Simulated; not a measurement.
# Bi2Cu4O8Li2, PBE +U: a self-consistent calculation at fixed positions

Program: an electronic-structure code (development build), plane waves with its own PAW datasets. The cell is a known structure type with other elements put in, at an estimated volume. It was generated, and needn't be a real material.

## Input

Lengths are in Å, energies in eV and positions fractional. Keys for the starting density, mixing and convergence are left out.

```yaml
crystal:
  lattice:
    - [6.79214138, 0.0, 0.0]
    - [0.0, 6.79214138, 0.0]
    - [0.0, 0.0, 4.28085035]
  atoms:
    - { symbol: Bi, position: [0.25, 0.25, 0.4956] }
    - { symbol: Bi, position: [0.75, 0.75, 0.5044] }
    - { symbol: Cu, position: [0.0, 0.0, 0.0], spin: 1.0 }
    - { symbol: Cu, position: [0.5, 0.0, 0.0], spin: 1.0 }
    - { symbol: Cu, position: [0.5, 0.5, 0.0], spin: -1.0 }
    - { symbol: Cu, position: [0.0, 0.5, 0.0], spin: -1.0 }
    - { symbol: O, position: [0.25, 0.9778, 0.235] }
    - { symbol: O, position: [0.5222, 0.25, 0.235] }
    - { symbol: O, position: [0.25, 0.5222, 0.235] }
    - { symbol: O, position: [0.9778, 0.25, 0.235] }
    - { symbol: O, position: [0.75, 0.0222, 0.765] }
    - { symbol: O, position: [0.0222, 0.75, 0.765] }
    - { symbol: O, position: [0.75, 0.4778, 0.765] }
    - { symbol: O, position: [0.4778, 0.75, 0.765] }
    - { symbol: Li, position: [0.75, 0.25, 0.5] }
    - { symbol: Li, position: [0.25, 0.75, 0.5] }
kpoints:
  mp_grid: { grid: [3, 3, 4], shift: [0.0, 0.0, 0.5] }
magnetization:
  spin_polarized: true
scf:
  occupations: { method: fermi_dirac }
hamiltonian:
  pseudopotentials: { kind: paw }
  xc: pbe
  hubbard:
    projectors: all-electron-ortho-atomic
    sites: [{ species: Cu, l: d, u_eff: 1.65 }]
basis:
  ecutwfc: 420
```

## Result

- Free energy: -56237.6895 eV per cell, -3514.8556 eV per atom (its zero depends on the PAW datasets)
- Energy extrapolated to zero smearing: -56237.6665 eV per cell
- Valence electrons: 160
- k-points at the start of the run: 12
- Spin: collinear
- Total spin moment of the cell: about 0.0 μB

Electrons near each atom are the smooth valence density's integral over a sphere (radii in Å: Bi 1.40, Cu 1.40, O 0.95, Li 1.40). The spheres may overlap, only waves up to 11 Å⁻¹ are summed, and the values aren't ionic charges. The spin moments are the program's own, from other spheres that don't overlap.

| Atom | Electrons | Spin moment, μB |
|---|---|---|
| Bi 1 | 12.97 | 0.00 |
| Bi 2 | 12.97 | 0.00 |
| Cu 3 | 18.90 | 0.48 |
| Cu 4 | 18.90 | 0.48 |
| Cu 5 | 18.90 | -0.48 |
| Cu 6 | 18.90 | -0.48 |
| O 7 | 5.66 | 0.13 |
| O 8 | 5.67 | 0.00 |
| O 9 | 5.66 | -0.13 |
| O 10 | 5.67 | 0.00 |
| O 11 | 5.66 | 0.13 |
| O 12 | 5.67 | 0.00 |
| O 13 | 5.66 | -0.13 |
| O 14 | 5.67 | 0.00 |
| Li 15 | 3.95 | 0.00 |
| Li 16 | 3.95 | 0.00 |

Long-wave Fourier components of the smooth valence density, as its integral over the cell times exp(-iG·r), in electrons:

| h k l | d, Å | Re | Im |
|---|---|---|---|
| 1 1 0 | 4.803 | -11.5 | 0.00 |
| 1 -1 0 | 4.803 | 11.5 | 0.00 |
| 0 0 1 | 4.281 | 43.9 | 0.00 |
| 0 1 1 | 3.622 | -17.4 | 0.00 |
| 0 1 -1 | 3.622 | 17.4 | 0.00 |
| 1 0 1 | 3.622 | -17.4 | 0.00 |
| 1 0 -1 | 3.622 | 17.4 | 0.00 |
| 0 2 0 | 3.396 | 38.1 | 0.00 |
| 2 0 0 | 3.396 | 38.2 | 0.00 |
| 1 1 1 | 3.196 | 13.2 | 0.00 |
| 1 1 -1 | 3.196 | 13.2 | 0.00 |
| 1 -1 1 | 3.196 | -13.2 | 0.00 |
| 1 -1 -1 | 3.196 | -13.2 | 0.00 |
| 0 2 1 | 2.660 | 71.9 | 0.00 |

This state isn't known to be the ground state.
